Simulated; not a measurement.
# O6Ba2MoCo, PBE: a self-consistent calculation at fixed positions

Program: an electronic-structure code (development build), plane waves with its own PAW datasets. The cell matches entry 4031513 of the Crystallography Open Database, at 0.989 times its volume per atom.

## Input

Lengths are in Å, energies in eV and positions fractional. Keys for the starting density, mixing and convergence are left out.

```yaml
crystal:
  lattice:
    - [0.0, 4.028238, 4.028238]
    - [4.028238, 0.0, 4.028238]
    - [4.028238, 4.028238, 0.0]
  atoms:
    - { symbol: O, position: [0.7386, 0.2614, 0.2614] }
    - { symbol: O, position: [0.2614, 0.7386, 0.2614] }
    - { symbol: O, position: [0.2614, 0.7386, 0.7386] }
    - { symbol: O, position: [0.7386, 0.2614, 0.7386] }
    - { symbol: O, position: [0.2614, 0.2614, 0.7386] }
    - { symbol: O, position: [0.7386, 0.7386, 0.2614] }
    - { symbol: Ba, position: [0.25, 0.25, 0.25] }
    - { symbol: Ba, position: [0.75, 0.75, 0.75] }
    - { symbol: Mo, position: [0.5, 0.5, 0.5] }
    - { symbol: Co, position: [0.0, 0.0, 0.0] }
kpoints:
  mp_grid: { grid: [4, 4, 4], shift: [0.0, 0.0, 0.0] }
magnetization:
  spin_polarized: false
scf:
  occupations: { method: fermi_dirac, width: 0.0876 }
  lower_state_search: "off"
hamiltonian:
  pseudopotentials: { kind: paw }
  xc: pbe
basis:
  ecutwfc: 420
```

## Result

- Free energy: -25392.4449 eV per cell, -2539.2445 eV per atom (its zero depends on the PAW datasets)
- Energy extrapolated to zero smearing: -25392.3884 eV per cell
- Valence electrons: 87
- k-points at the start of the run: 8
- Spin: not polarised

Electrons near each atom are the smooth valence density's integral over a sphere (radii in Å: O 0.95, Ba 1.40, Mo 1.40, Co 1.39). The spheres may overlap, only waves up to 11 Å⁻¹ are summed, and the values aren't ionic charges.

| Atom | Electrons |
|---|---|
| O 1 | 5.71 |
| O 2 | 5.71 |
| O 3 | 5.71 |
| O 4 | 5.71 |
| O 5 | 5.71 |
| O 6 | 5.71 |
| Ba 7 | 7.39 |
| Ba 8 | 7.39 |
| Mo 9 | 13.76 |
| Co 10 | 16.54 |

Long-wave Fourier components of the smooth valence density, as its integral over the cell times exp(-iG·r), in electrons:

| h k l | d, Å | Re | Im |
|---|---|---|---|
| 0 0 1 | 4.651 | 1.96 | 0.00 |
| 0 1 0 | 4.651 | 1.96 | 0.00 |
| 1 0 0 | 4.651 | 1.96 | 0.00 |
| 1 1 1 | 4.651 | 1.96 | 0.00 |
| 0 1 1 | 4.028 | 23.4 | 0.00 |
| 1 0 1 | 4.028 | 23.4 | 0.00 |
| 1 1 0 | 4.028 | 23.4 | 0.00 |
| 0 1 -1 | 2.848 | 16.9 | 0.00 |
| 1 0 -1 | 2.848 | 16.9 | 0.00 |
| 1 1 2 | 2.848 | 16.9 | 0.00 |
| 1 2 1 | 2.848 | 16.9 | 0.00 |
| 1 -1 0 | 2.848 | 16.9 | 0.00 |
| 2 1 1 | 2.848 | 16.9 | 0.00 |
| 0 1 2 | 2.429 | 5.78 | 0.00 |

This state isn't known to be the ground state.
